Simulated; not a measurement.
# ReBr6K2, PBE: a self-consistent calculation at fixed positions

Program: an electronic-structure code (development build), plane waves with its own PAW datasets. The cell is strained, with displaced atoms. It was generated, and needn't be a real material.

## Input

Lengths are in Å, energies in eV and positions fractional. Keys for the starting density, mixing and convergence are left out.

```yaml
crystal:
  lattice:
    - [0.000123, 5.312696, 5.339057]
    - [5.263624, 0.015753, 5.323427]
    - [5.17743, 5.210872, 0.101948]
  atoms:
    - { symbol: Re, position: [0.991094, 0.016326, 0.019023] }
    - { symbol: Br, position: [0.73549, 0.261946, 0.237493] }
    - { symbol: Br, position: [0.266049, 0.743677, 0.269559] }
    - { symbol: Br, position: [0.204823, 0.773869, 0.798391] }
    - { symbol: Br, position: [0.782755, 0.262809, 0.724439] }
    - { symbol: Br, position: [0.194557, 0.248089, 0.813323] }
    - { symbol: Br, position: [0.739079, 0.753251, 0.262644] }
    - { symbol: K, position: [0.266976, 0.197246, 0.280633] }
    - { symbol: K, position: [0.788412, 0.727552, 0.770244] }
kpoints:
  mp_grid: { grid: [3, 3, 3], shift: [0.5, 0.5, 0.0] }
magnetization:
  spin_polarized: false
scf:
  occupations: { method: fermi_dirac }
  lower_state_search: "off"
hamiltonian:
  pseudopotentials: { kind: paw }
  xc: pbe
basis:
  ecutwfc: 420
```

## Result

- Free energy: -30650.0957 eV per cell, -3405.5662 eV per atom (its zero depends on the PAW datasets)
- Energy extrapolated to zero smearing: -30649.9292 eV per cell
- Valence electrons: 75
- k-points at the start of the run: 14
- Spin: not polarised

Electrons near each atom are the smooth valence density's integral over a sphere (radii in Å: Re 1.40, Br 1.40, K 1.40). The spheres may overlap, only waves up to 11 Å⁻¹ are summed, and the values aren't ionic charges.

| Atom | Electrons |
|---|---|
| Re 1 | 13.54 |
| Br 2 | 6.15 |
| Br 3 | 6.03 |
| Br 4 | 6.16 |
| Br 5 | 6.06 |
| Br 6 | 6.25 |
| Br 7 | 6.06 |
| K 8 | 7.79 |
| K 9 | 7.79 |

Long-wave Fourier components of the smooth valence density, as the integral over the cell of the density times exp(-iG·r), in electrons:

| h k l | d, Å | Re | Im |
|---|---|---|---|
| 1 0 0 | 6.108 | 16.8 | 1.04 |
| 1 1 1 | 6.108 | 11.7 | -1.81 |
| 0 1 0 | 6.085 | 13.9 | -0.90 |
| 0 0 1 | 5.952 | 14.2 | -2.19 |
| 1 1 0 | 5.279 | 8.71 | -4.60 |
| 1 0 1 | 5.252 | 9.09 | 5.78 |
| 0 1 1 | 5.219 | 8.30 | -3.96 |
| 2 1 1 | 3.766 | 13.5 | -2.01 |
| 1 2 1 | 3.743 | 13.0 | -0.92 |
| 1 -1 0 | 3.734 | 12.8 | -2.82 |
| 0 1 -1 | 3.682 | 13.0 | 3.20 |
| 1 0 -1 | 3.681 | 14.9 | -5.20 |
| 1 1 2 | 3.672 | 13.0 | -5.64 |
| 2 2 1 | 3.208 | 11.6 | -2.34 |

This state isn't known to be the ground state.
